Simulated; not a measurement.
# Pb2Ga4O8, a composed functional: a self-consistent calculation at fixed positions

Program: an electronic-structure code (development build), plane waves with its own PAW datasets. The cell is strained, with displaced atoms. It was generated, and needn't be a real material.

## Input

Lengths are in Å, energies in eV and positions fractional. Keys for the starting density, mixing and convergence are left out.

```yaml
crystal:
  lattice:
    - [2.840865, -0.030607, 4.555897]
    - [0.000216, 8.509331, -0.057617]
    - [-2.528346, -0.030743, 4.563908]
  atoms:
    - { symbol: Pb, position: [0.058759, 0.258606, 0.965153] }
    - { symbol: Pb, position: [0.938264, 0.756901, 0.011264] }
    - { symbol: Ga, position: [0.310047, 0.042049, 0.383187] }
    - { symbol: Ga, position: [0.645494, 0.938532, 0.681012] }
    - { symbol: Ga, position: [0.638512, 0.55667, 0.770407] }
    - { symbol: Ga, position: [0.331557, 0.449567, 0.385384] }
    - { symbol: O, position: [0.384646, 0.069431, 0.991044] }
    - { symbol: O, position: [0.381445, 0.456055, 0.981433] }
    - { symbol: O, position: [0.973085, 0.00857, 0.684607] }
    - { symbol: O, position: [0.015538, 0.491037, 0.670762] }
    - { symbol: O, position: [0.631028, 0.844783, 0.326831] }
    - { symbol: O, position: [0.669896, 0.553829, 0.331345] }
    - { symbol: O, position: [0.644617, 0.738231, 0.858708] }
    - { symbol: O, position: [0.377182, 0.2413, 0.47574] }
kpoints:
  mp_grid: { grid: [4, 2, 4], shift: [0.0, 0.5, 0.5] }
magnetization:
  spin_polarized: false
scf:
  occupations: { method: fermi_dirac }
  lower_state_search: "off"
hamiltonian:
  pseudopotentials: { kind: paw }
  xc:
    exchange: { pbe: { weight: 1.0, kappa: 1.209, mu: 0.2055 } }
    correlation: lda
basis:
  ecutwfc: 420
```

## Result

- Free energy: -43833.9974 eV per cell, -3130.9998 eV per atom (its zero depends on the PAW datasets)
- Energy extrapolated to zero smearing: -43833.9974 eV per cell
- Valence electrons: 128
- k-points at the start of the run: 16
- Spin: not polarised

Electrons near each atom are the smooth valence density's integral over a sphere (radii in Å: Pb 1.40, Ga 1.40, O 0.95). The spheres may overlap, only waves up to 11 Å⁻¹ are summed, and the values aren't ionic charges.

| Atom | Electrons |
|---|---|
| Pb 1 | 11.90 |
| Pb 2 | 12.54 |
| Ga 3 | 13.01 |
| Ga 4 | 12.69 |
| Ga 5 | 14.69 |
| Ga 6 | 13.41 |
| O 7 | 5.71 |
| O 8 | 5.98 |
| O 9 | 5.80 |
| O 10 | 5.87 |
| O 11 | 5.79 |
| O 12 | 5.68 |
| O 13 | 5.99 |
| O 14 | 5.78 |

Long-wave Fourier components of the smooth valence density, as the integral over the cell of the density times exp(-iG·r), in electrons:

| h k l | d, Å | Re | Im |
|---|---|---|---|
| 0 1 0 | 8.509 | -2.91 | 3.99 |
| 1 0 0 | 4.693 | -14.3 | -0.16 |
| 0 0 1 | 4.560 | 0.21 | 12.1 |
| 1 0 1 | 4.560 | -3.79 | 14.2 |
| 0 2 0 | 4.254 | 23.2 | 2.24 |
| 1 -1 0 | 4.120 | 34.9 | 1.95 |
| 1 1 0 | 4.098 | -30.9 | -4.48 |
| 1 -1 1 | 4.042 | -7.86 | 0.97 |
| 0 1 -1 | 4.031 | 2.45 | 5.65 |
| 0 1 1 | 4.007 | -11.5 | 5.71 |
| 1 1 1 | 3.997 | 7.04 | -5.25 |
| 1 -2 0 | 3.162 | -18.8 | -6.80 |
| 1 2 0 | 3.142 | -20.8 | -5.64 |
| 1 -2 1 | 3.132 | -33.5 | -4.11 |

This state isn't known to be the ground state.
